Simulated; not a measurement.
# NGeOs3, BLYP: a self-consistent calculation at fixed positions

Program: an electronic-structure code (development build), plane waves with its own PAW datasets. The cell is a known structure type with other elements put in, at an estimated volume. It was generated, and needn't be a real material.

## Input

Lengths are in Å, energies in eV and positions fractional. Keys for the starting density, mixing and convergence are left out.

```yaml
crystal:
  lattice:
    - [4.054562, 0.0, 0.0]
    - [0.0, 4.054562, 0.0]
    - [0.0, 0.0, 4.054562]
  atoms:
    - { symbol: "N", position: [0.5, 0.5, 0.5] }
    - { symbol: Ge, position: [0.0, 0.0, 0.0] }
    - { symbol: Os, position: [0.0, 0.5, 0.5] }
    - { symbol: Os, position: [0.5, 0.0, 0.5] }
    - { symbol: Os, position: [0.5, 0.5, 0.0] }
kpoints:
  mp_grid: { grid: [5, 5, 5], shift: [0.5, 0.5, 0.5] }
magnetization:
  spin_polarized: false
scf:
  occupations: { method: fermi_dirac }
  lower_state_search: "off"
hamiltonian:
  pseudopotentials: { kind: paw }
  xc: blyp
basis:
  ecutwfc: 420
```

## Result

- Free energy: -38914.4240 eV per cell, -7782.8848 eV per atom (its zero depends on the PAW datasets)
- Energy extrapolated to zero smearing: -38914.3656 eV per cell
- Valence electrons: 67
- k-points at the start of the run: 10
- Spin: not polarised

Electrons near each atom are the smooth valence density's integral over a sphere (radii in Å: N 1.02, Ge 1.40, Os 1.40). The spheres may overlap, only waves up to 11 Å⁻¹ are summed, and the values aren't ionic charges.

| Atom | Electrons |
|---|---|
| N 1 | 5.43 |
| Ge 2 | 12.99 |
| Os 3 | 15.10 |
| Os 4 | 15.10 |
| Os 5 | 15.10 |

Long-wave Fourier components of the smooth valence density, as its integral over the cell times exp(-iG·r), in electrons:

| h k l | d, Å | Re | Im |
|---|---|---|---|
| 0 0 1 | 4.055 | -4.24 | 0.00 |
| 0 1 0 | 4.055 | -4.24 | 0.00 |
| 1 0 0 | 4.055 | -4.24 | 0.00 |
| 0 1 1 | 2.867 | 3.78 | 0.00 |
| 0 1 -1 | 2.867 | 3.78 | 0.00 |
| 1 0 1 | 2.867 | 3.78 | 0.00 |
| 1 0 -1 | 2.867 | 3.78 | 0.00 |
| 1 1 0 | 2.867 | 3.78 | 0.00 |
| 1 -1 0 | 2.867 | 3.78 | 0.00 |
| 1 1 1 | 2.341 | 25.6 | 0.00 |
| 1 1 -1 | 2.341 | 25.6 | 0.00 |
| 1 -1 1 | 2.341 | 25.6 | 0.00 |
| 1 -1 -1 | 2.341 | 25.6 | 0.00 |
| 0 0 2 | 2.027 | 25.3 | 0.00 |

This state isn't known to be the ground state.
